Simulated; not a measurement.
# Rh6P4Mg, r2SCAN: a self-consistent calculation at fixed positions

Program: an electronic-structure code (development build), plane waves with its own PAW datasets. The cell is disordered. It was generated, and needn't be a real material.

## Input

Lengths are in Å, energies in eV and positions fractional. Keys for the starting density, mixing and convergence are left out.

```yaml
crystal:
  lattice:
    - [5.48923, -0.074882, -0.419017]
    - [-0.291254, 4.940628, -0.128231]
    - [-0.320419, -0.294333, 5.863213]
  atoms:
    - { symbol: Rh, position: [0.422575, 0.73926, 0.992407] }
    - { symbol: Rh, position: [0.839785, 0.832411, 0.260712] }
    - { symbol: Rh, position: [0.42775, 0.65901, 0.550423] }
    - { symbol: Rh, position: [0.285758, 0.058146, 0.316731] }
    - { symbol: Rh, position: [0.588139, 0.209744, 0.690128] }
    - { symbol: Rh, position: [0.013736, 0.385953, 0.586184] }
    - { symbol: P, position: [0.066729, 0.412124, 0.151415] }
    - { symbol: Mg, position: [0.639002, 0.339621, 0.172374] }
    - { symbol: P, position: [0.085939, 0.912967, 0.62882] }
    - { symbol: P, position: [0.267673, 0.170909, 0.926499] }
    - { symbol: P, position: [0.805168, 0.853448, 0.852928] }
kpoints:
  mp_grid: { grid: [4, 4, 3], shift: [0.5, 0.0, 0.5] }
magnetization:
  spin_polarized: false
scf:
  occupations: { method: fermi_dirac, width: 0.0245 }
  lower_state_search: "off"
hamiltonian:
  pseudopotentials: { kind: paw }
  xc: r2scan
basis:
  ecutwfc: 500
```

## Result

- Free energy: -43454.2981 eV per cell, -3950.3907 eV per atom (its zero depends on the PAW datasets)
- Energy extrapolated to zero smearing: -43454.2899 eV per cell
- Valence electrons: 132
- k-points at the start of the run: 24
- Spin: not polarised

Electrons near each atom are the smooth valence density's integral over a sphere (radii in Å: Rh 1.40, P 1.39, Mg 1.40). The spheres may overlap, only waves up to 11 Å⁻¹ are summed, and the values aren't ionic charges.

| Atom | Electrons |
|---|---|
| Rh 1 | 16.49 |
| Rh 2 | 16.45 |
| Rh 3 | 16.39 |
| Rh 4 | 16.69 |
| Rh 5 | 16.44 |
| Rh 6 | 16.35 |
| P 7 | 4.80 |
| Mg 8 | 9.44 |
| P 9 | 5.40 |
| P 10 | 5.34 |
| P 11 | 4.91 |

Long-wave Fourier components of the smooth valence density, as the integral over the cell of the density times exp(-iG·r), in electrons:

| h k l | d, Å | Re | Im |
|---|---|---|---|
| 0 0 1 | 5.810 | -15.2 | -5.12 |
| 1 0 0 | 5.442 | -17.8 | -5.50 |
| 0 1 0 | 4.922 | 3.60 | 2.77 |
| 1 0 -1 | 4.270 | -9.50 | 12.1 |
| 0 1 -1 | 3.918 | -5.39 | 22.0 |
| 1 -1 0 | 3.806 | -5.19 | 3.06 |
| 1 0 1 | 3.728 | -8.21 | -2.54 |
| 0 1 1 | 3.611 | 14.3 | -2.67 |
| 1 1 0 | 3.512 | 2.20 | -9.69 |
| 1 -1 -1 | 3.229 | 18.0 | 16.8 |
| 1 1 -1 | 3.221 | 8.23 | -6.30 |
| 1 -1 1 | 3.140 | -12.4 | -19.9 |
| 0 0 2 | 2.905 | -5.29 | -18.5 |
| 1 1 1 | 2.828 | 2.34 | 7.84 |

This state isn't known to be the ground state.
